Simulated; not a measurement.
# Sn4Mn11N4, a composed functional: a self-consistent calculation at fixed positions

Program: an electronic-structure code (development build), plane waves with its own PAW datasets. The cell is a crystal's, with a point defect. It was generated, and needn't be a real material.

## Input

Lengths are in Å, energies in eV and positions fractional. Keys for the starting density, mixing and convergence are left out.

```yaml
crystal:
  lattice:
    - [4.08377, 0.153247, -3.961713]
    - [0.291171, 8.005689, -0.015322]
    - [4.191769, 0.137925, 4.069712]
  atoms:
    - { symbol: Sn, position: [0.00395, 0.994807, 0.006328] }
    - { symbol: Sn, position: [0.992984, 0.499997, 0.988532] }
    - { symbol: Sn, position: [0.503987, 0.996851, 0.496271] }
    - { symbol: Sn, position: [0.495246, 0.500169, 0.508255] }
    - { symbol: Mn, position: [0.251614, 0.240812, 0.753881], spin: 4.5 }
    - { symbol: Mn, position: [0.247261, 0.752996, 0.758442], spin: 4.5 }
    - { symbol: Mn, position: [0.74359, 0.248452, 0.245642], spin: 4.5 }
    - { symbol: Mn, position: [0.752993, 0.753976, 0.245438], spin: 4.5 }
    - { symbol: Mn, position: [0.97933, 0.007506, 0.493236], spin: 4.5 }
    - { symbol: Mn, position: [0.986568, 0.495904, 0.510355], spin: 4.5 }
    - { symbol: Mn, position: [0.496587, 0.003972, 0.986548], spin: 4.5 }
    - { symbol: Mn, position: [0.505806, 0.498564, 0.998531], spin: 4.5 }
    - { symbol: Mn, position: [0.253022, 0.74364, 0.248277], spin: 4.5 }
    - { symbol: Mn, position: [0.745805, 0.248915, 0.750734], spin: 4.5 }
    - { symbol: Mn, position: [0.743571, 0.745623, 0.750322], spin: 4.5 }
    - { symbol: "N", position: [0.990927, 0.258259, 0.503239] }
    - { symbol: "N", position: [0.001647, 0.754592, 0.503542] }
    - { symbol: "N", position: [0.490808, 0.244242, 0.015758] }
    - { symbol: "N", position: [0.504838, 0.749568, 0.98418] }
kpoints:
  mp_grid: { grid: [3, 3, 3], shift: [0.0, 0.5, 0.5] }
magnetization:
  spin_polarized: true
scf:
  occupations: { method: fermi_dirac }
hamiltonian:
  pseudopotentials: { kind: paw }
  xc: { exchange: { pbe: 0.27, rpw86: 0.73 }, correlation: vwn5 }
total_charge: -2
basis:
  ecutwfc: 420
```

## Result

- Free energy: -69391.7016 eV per cell, -3652.1948 eV per atom (its zero depends on the PAW datasets)
- Energy extrapolated to zero smearing: -69391.4791 eV per cell
- Valence electrons: 243
- k-points at the start of the run: 14
- Spin: collinear

Electrons near each atom are the smooth valence density's integral over a sphere (radii in Å: Sn 1.40, Mn 1.40, N 1.02). The spheres may overlap, only waves up to 11 Å⁻¹ are summed, and the values aren't ionic charges. The spin moments are the program's own, from other spheres that don't overlap.

| Atom | Electrons | Spin moment, μB |
|---|---|---|
| Sn 1 | 12.55 | -0.02 |
| Sn 2 | 12.52 | 0.01 |
| Sn 3 | 12.52 | 0.01 |
| Sn 4 | 12.53 | -0.02 |
| Mn 5 | 14.65 | 2.43 |
| Mn 6 | 14.81 | -2.25 |
| Mn 7 | 14.72 | -2.30 |
| Mn 8 | 14.69 | 2.43 |
| Mn 9 | 14.81 | -2.26 |
| Mn 10 | 14.88 | 2.19 |
| Mn 11 | 14.90 | 2.18 |
| Mn 12 | 14.80 | -2.25 |
| Mn 13 | 14.74 | 2.36 |
| Mn 14 | 14.85 | 2.17 |
| Mn 15 | 15.03 | -1.96 |
| N 16 | 5.02 | -0.01 |
| N 17 | 5.05 | -0.01 |
| N 18 | 4.99 | 0.00 |
| N 19 | 5.13 | 0.00 |

Long-wave Fourier components of the smooth valence density, as its integral over the cell times exp(-iG·r), in electrons:

| h k l | d, Å | Re | Im |
|---|---|---|---|
| 0 1 0 | 7.990 | 0.74 | 13.3 |
| 0 0 1 | 5.835 | 1.97 | 15.9 |
| 1 0 0 | 5.681 | -1.49 | 16.7 |
| 0 1 1 | 4.821 | 12.2 | -0.59 |
| 1 1 0 | 4.750 | 12.5 | -0.30 |
| 0 1 -1 | 4.611 | -11.6 | 2.78 |
| 1 -1 0 | 4.519 | -12.9 | -0.94 |
| 1 0 1 | 4.129 | -11.8 | -3.72 |
| 1 0 -1 | 4.015 | -35.8 | -1.88 |
| 0 2 0 | 3.995 | -11.9 | -1.91 |
| 1 1 1 | 3.780 | 3.15 | -14.8 |
| 1 1 -1 | 3.595 | -3.34 | 13.3 |
| 1 -1 -1 | 3.580 | -0.86 | -13.2 |
| 1 -1 1 | 3.565 | 1.41 | 4.77 |

This state isn't known to be the ground state.
